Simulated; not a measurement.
# F3VK, LDA +U: a self-consistent calculation at fixed positions

Program: an electronic-structure code (development build), plane waves with its own PAW datasets. The cell is a crystal's, with a point defect. It was generated, and needn't be a real material.

## Input

Lengths are in Å, energies in eV and positions fractional. Keys for the starting density, mixing and convergence are left out.

```yaml
crystal:
  lattice:
    - [4.269913, -0.030708, 0.018302]
    - [-0.030708, 4.118226, 0.015523]
    - [0.018302, 0.015523, 4.284479]
  atoms:
    - { symbol: F, position: [0.482998, 0.516579, 0.504602] }
    - { symbol: F, position: [0.488103, 0.467658, 0.978544] }
    - { symbol: F, position: [0.995167, 0.487547, 0.521206] }
    - { symbol: V, position: [0.527697, 0.969537, 0.447358], spin: 2.0 }
    - { symbol: K, position: [0.009845, 0.995035, 0.994341] }
kpoints:
  mp_grid: { grid: [4, 5, 4], shift: [0.5, 0.0, 0.0] }
magnetization:
  spin_polarized: true
  magnetic_field: 393.6
scf:
  occupations: { method: fermi_dirac, width: 0.0237 }
  lower_state_search: "off"
hamiltonian:
  pseudopotentials: { kind: paw }
  xc: lda
  hubbard:
    projectors: all-electron-ortho-atomic
    sites: [{ l: d, u_eff: 3.23, site: 3 }]
basis:
  ecutwfc: 420
```

## Result

- Free energy: -6733.4318 eV per cell, -1346.6864 eV per atom (its zero depends on the PAW datasets)
- Energy extrapolated to zero smearing: -6733.4315 eV per cell
- Valence electrons: 43
- k-points at the start of the run: 40
- Spin: collinear
- Total spin moment of the cell: about 3.0 μB

Electrons near each atom are the smooth valence density's integral over a sphere (radii in Å: F 0.96, V 1.40, K 1.40). The spheres may overlap, only waves up to 11 Å⁻¹ are summed, and the values aren't ionic charges. The spin moments are the program's own, from other spheres that don't overlap.

| Atom | Electrons | Spin moment, μB |
|---|---|---|
| F 1 | 6.70 | -0.12 |
| F 2 | 6.61 | -0.03 |
| F 3 | 6.60 | -0.07 |
| V 4 | 11.82 | 2.10 |
| K 5 | 7.86 | 0.04 |

Eigenvalues of the Hubbard occupation matrices (spin up; spin down):

- V 4 3d: 0.14 0.21 0.96 0.99 0.99; 0.01 0.02 0.05 0.06 0.10

Long-wave Fourier components of the smooth valence density, as its integral over the cell times exp(-iG·r), in electrons:

| h k l | d, Å | Re | Im |
|---|---|---|---|
| 0 0 1 | 4.284 | -9.21 | -1.17 |
| 1 0 0 | 4.269 | -9.56 | 0.40 |
| 0 1 0 | 4.118 | -2.77 | 0.96 |
| 1 0 1 | 3.037 | 7.87 | 1.03 |
| 1 0 -1 | 3.011 | 6.73 | -4.37 |
| 1 -1 0 | 2.986 | 2.53 | 3.22 |
| 0 1 1 | 2.980 | 3.49 | -6.68 |
| 0 1 -1 | 2.958 | 2.04 | 1.44 |
| 1 1 0 | 2.942 | 1.87 | 0.58 |
| 1 -1 1 | 2.450 | 16.0 | -2.24 |
| 1 -1 -1 | 2.449 | 14.2 | -7.09 |
| 1 1 1 | 2.438 | 15.1 | 4.43 |
| 1 1 -1 | 2.413 | 15.3 | -0.72 |
| 0 0 2 | 2.142 | 20.7 | 3.90 |

This state isn't known to be the ground state.
